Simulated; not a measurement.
# Cs, r2SCAN with spin-orbit coupling: a self-consistent calculation at fixed positions

Program: an electronic-structure code (development build), plane waves with its own PAW datasets. The cell matches entry 9011010 of the Crystallography Open Database, at 1.020 times its volume per atom.

## Input

Lengths are in Å, energies in eV and positions fractional. Keys for the starting density, mixing and convergence are left out.

```yaml
crystal:
  lattice:
    - [-3.042727, 3.042727, 3.042727]
    - [3.042727, -3.042727, 3.042727]
    - [3.042727, 3.042727, -3.042727]
  atoms:
    - { symbol: Cs, position: [0.0, 0.0, 0.0] }
kpoints:
  mp_grid: { grid: [4, 4, 4], shift: [0.0, 0.0, 0.0] }
magnetization:
  noncollinear: true
  spin_orbit: true
scf:
  occupations: { method: fermi_dirac }
hamiltonian:
  pseudopotentials: { kind: paw_fr }
  xc: r2scan
basis:
  ecutwfc: 500
```

## Result

- Free energy: -5673.0742 eV per cell, -5673.0742 eV per atom (its zero depends on the PAW datasets)
- Energy extrapolated to zero smearing: -5673.0416 eV per cell
- Valence electrons: 9
- k-points at the start of the run: 8
- Spin: spinor wavefunctions, with every site's spin moment under 0.01 μB

Electrons near each atom are the smooth valence density's integral over a sphere (radii in Å: Cs 1.40). The spheres may overlap, only waves up to 11 Å⁻¹ are summed, and the values aren't ionic charges.

| Atom | Electrons |
|---|---|
| Cs 1 | 6.66 |

Long-wave Fourier components of the smooth valence density, as its integral over the cell times exp(-iG·r), in electrons:

| h k l | d, Å | Re | Im |
|---|---|---|---|
| 0 0 1 | 4.303 | 4.97 | 0.00 |
| 0 1 0 | 4.303 | 4.97 | 0.00 |
| 0 1 -1 | 4.303 | 4.97 | 0.00 |
| 1 0 0 | 4.303 | 4.97 | 0.00 |
| 1 0 -1 | 4.303 | 4.97 | 0.00 |
| 1 -1 0 | 4.303 | 4.97 | 0.00 |
| 1 1 -1 | 3.043 | 3.11 | 0.00 |
| 1 -1 1 | 3.043 | 3.11 | 0.00 |
| 1 -1 -1 | 3.043 | 3.11 | 0.00 |
| 0 1 1 | 2.484 | 1.85 | 0.00 |
| 0 1 -2 | 2.484 | 1.85 | 0.00 |
| 0 2 -1 | 2.484 | 1.85 | 0.00 |
| 1 0 1 | 2.484 | 1.85 | 0.00 |
| 1 0 -2 | 2.484 | 1.85 | 0.00 |

This state isn't known to be the ground state.
